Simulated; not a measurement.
# CrCaF6, r2SCAN +U: a self-consistent calculation at fixed positions

Program: an electronic-structure code (development build), plane waves with its own PAW datasets. The cell is strained, with displaced atoms. It was generated, and needn't be a real material.

## Input

Lengths are in Å, energies in eV and positions fractional. Keys for the starting density, mixing and convergence are left out.

```yaml
crystal:
  lattice:
    - [2.482255, 4.562678, -0.091359]
    - [-2.663171, 4.66713, -0.046523]
    - [0.020665, -3.146984, 4.782412]
  atoms:
    - { symbol: Cr, position: [0.000172, 0.028389, 0.054244] }
    - { symbol: Ca, position: [0.462663, 0.555966, 0.51545] }
    - { symbol: F, position: [0.201654, 0.6427, 0.771939] }
    - { symbol: F, position: [0.976721, 0.20544, 0.811676] }
    - { symbol: F, position: [0.602367, 0.925508, 0.735106] }
    - { symbol: F, position: [0.802868, 0.385757, 0.257305] }
    - { symbol: F, position: [0.06878, 0.792422, 0.261236] }
    - { symbol: F, position: [0.423571, 0.069886, 0.253042] }
kpoints:
  mp_grid: { grid: [4, 4, 4], shift: [0.0, 0.5, 0.5] }
magnetization:
  spin_polarized: true
scf:
  occupations: { method: fermi_dirac }
hamiltonian:
  pseudopotentials: { kind: paw }
  xc: r2scan
  hubbard:
    projectors: all-electron-ortho-atomic
    sites: [{ species: Cr, l: d, u_eff: 5.15 }]
basis:
  ecutwfc: 500
```

## Result

- Free energy: -10066.4564 eV per cell, -1258.3071 eV per atom (its zero depends on the PAW datasets)
- Energy extrapolated to zero smearing: -10066.4549 eV per cell
- Valence electrons: 66
- k-points at the start of the run: 32
- Spin: collinear
- Total spin moment of the cell: about 2.0 μB

Electrons near each atom are the smooth valence density's integral over a sphere (radii in Å: Cr 1.40, Ca 1.40, F 0.96). The spheres may overlap, only waves up to 11 Å⁻¹ are summed, and the values aren't ionic charges. The spin moments are the program's own, from other spheres that don't overlap.

| Atom | Electrons | Spin moment, μB |
|---|---|---|
| Cr 1 | 13.86 | 1.79 |
| Ca 2 | 8.73 | 0.00 |
| F 3 | 6.71 | -0.07 |
| F 4 | 6.67 | -0.10 |
| F 5 | 6.73 | -0.02 |
| F 6 | 6.75 | -0.05 |
| F 7 | 6.76 | -0.04 |
| F 8 | 6.70 | -0.02 |

Eigenvalues of the Hubbard occupation matrices (spin up; spin down):

- Cr 1 3d: 0.28 0.33 0.43 0.97 0.97; 0.08 0.09 0.13 0.23 0.26

Long-wave Fourier components of the smooth valence density, as its integral over the cell times exp(-iG·r), in electrons:

| h k l | d, Å | Re | Im |
|---|---|---|---|
| 0 0 1 | 4.734 | 4.96 | -3.39 |
| 1 1 -1 | 4.425 | 7.56 | 0.58 |
| 0 1 0 | 4.351 | 10.1 | 1.55 |
| 1 0 0 | 4.181 | 8.92 | -2.62 |
| 0 1 -1 | 3.841 | 18.9 | -2.70 |
| 1 1 0 | 3.815 | 16.5 | -3.18 |
| 1 0 -1 | 3.801 | 16.8 | 4.25 |
| 1 1 -2 | 2.855 | 11.5 | 0.15 |
| 0 1 1 | 2.805 | 9.46 | -7.79 |
| 1 0 1 | 2.728 | 16.7 | -2.51 |
| 1 2 -1 | 2.686 | -1.59 | -2.28 |
| 2 1 -1 | 2.593 | -0.25 | 3.89 |
| 1 -1 0 | 2.571 | -2.27 | 4.03 |
| 1 0 -2 | 2.422 | -2.10 | -1.21 |

This state isn't known to be the ground state.
